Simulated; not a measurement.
# Cu5Er, PBE: a self-consistent calculation at fixed positions

Program: an electronic-structure code (development build), plane waves with its own PAW datasets. The cell matches entry 1524136 of the Crystallography Open Database, at 0.976 times its volume per atom.

## Input

Lengths are in Å, energies in eV and positions fractional. Keys for the starting density, mixing and convergence are left out.

```yaml
crystal:
  lattice:
    - [0.0, 3.472707, 3.472707]
    - [3.472707, 0.0, 3.472707]
    - [3.472707, 3.472707, 0.0]
  atoms:
    - { symbol: Cu, position: [0.625, 0.625, 0.625], spin: 1.0 }
    - { symbol: Cu, position: [0.125, 0.625, 0.625], spin: -1.0 }
    - { symbol: Cu, position: [0.625, 0.625, 0.125], spin: 1.0 }
    - { symbol: Cu, position: [0.625, 0.125, 0.625], spin: -1.0 }
    - { symbol: Cu, position: [0.25, 0.25, 0.25], spin: 1.0 }
    - { symbol: Er, position: [0.0, 0.0, 0.0], spin: -3.0 }
kpoints:
  mp_grid: { grid: [5, 5, 5], shift: [0.0, 0.0, 0.0] }
magnetization:
  spin_polarized: true
scf:
  occupations: { method: fermi_dirac }
hamiltonian:
  pseudopotentials: { kind: paw }
  xc: pbe
basis:
  ecutwfc: 420
```

## Result

- Free energy: -45213.9125 eV per cell, -7535.6521 eV per atom (its zero depends on the PAW datasets)
- Energy extrapolated to zero smearing: -45213.7933 eV per cell
- Valence electrons: 117
- k-points at the start of the run: 63 (the crystal's symmetry wasn't imposed)
- Spin: collinear
- Total spin moment of the cell: about -2.6 μB

Electrons near each atom are the smooth valence density's integral over a sphere (radii in Å: Cu 1.40, Er 1.40). The spheres may overlap, only waves up to 11 Å⁻¹ are summed, and the values aren't ionic charges. The spin moments are the program's own, from other spheres that don't overlap.

| Atom | Electrons | Spin moment, μB |
|---|---|---|
| Cu 1 | 18.89 | 0.00 |
| Cu 2 | 18.89 | 0.00 |
| Cu 3 | 18.89 | 0.00 |
| Cu 4 | 18.89 | 0.01 |
| Cu 5 | 18.24 | 0.01 |
| Er 6 | 19.90 | -2.62 |

Long-wave Fourier components of the smooth valence density, as its integral over the cell times exp(-iG·r), in electrons:

| h k l | d, Å | Re | Im |
|---|---|---|---|
| 0 0 1 | 4.010 | -5.97 | 6.71 |
| 0 1 0 | 4.010 | -5.97 | 6.71 |
| 1 0 0 | 4.010 | -5.97 | 6.71 |
| 1 1 1 | 4.010 | -5.97 | -6.71 |
| 0 1 1 | 3.473 | 0.30 | 0.00 |
| 1 0 1 | 3.473 | 0.30 | 0.00 |
| 1 1 0 | 3.473 | 0.30 | 0.00 |
| 1 -1 0 | 2.456 | 25.5 | 0.00 |
| 0 1 -1 | 2.456 | 25.5 | 0.00 |
| 1 0 -1 | 2.456 | 25.6 | 0.00 |
| 1 1 2 | 2.456 | 25.6 | 0.00 |
| 1 2 1 | 2.456 | 25.5 | 0.00 |
| 2 1 1 | 2.456 | 25.6 | 0.00 |
| 0 2 1 | 2.094 | 27.3 | 28.3 |

This state isn't known to be the ground state. An open f shell has many self-consistent states, and a run often ends in a higher one.
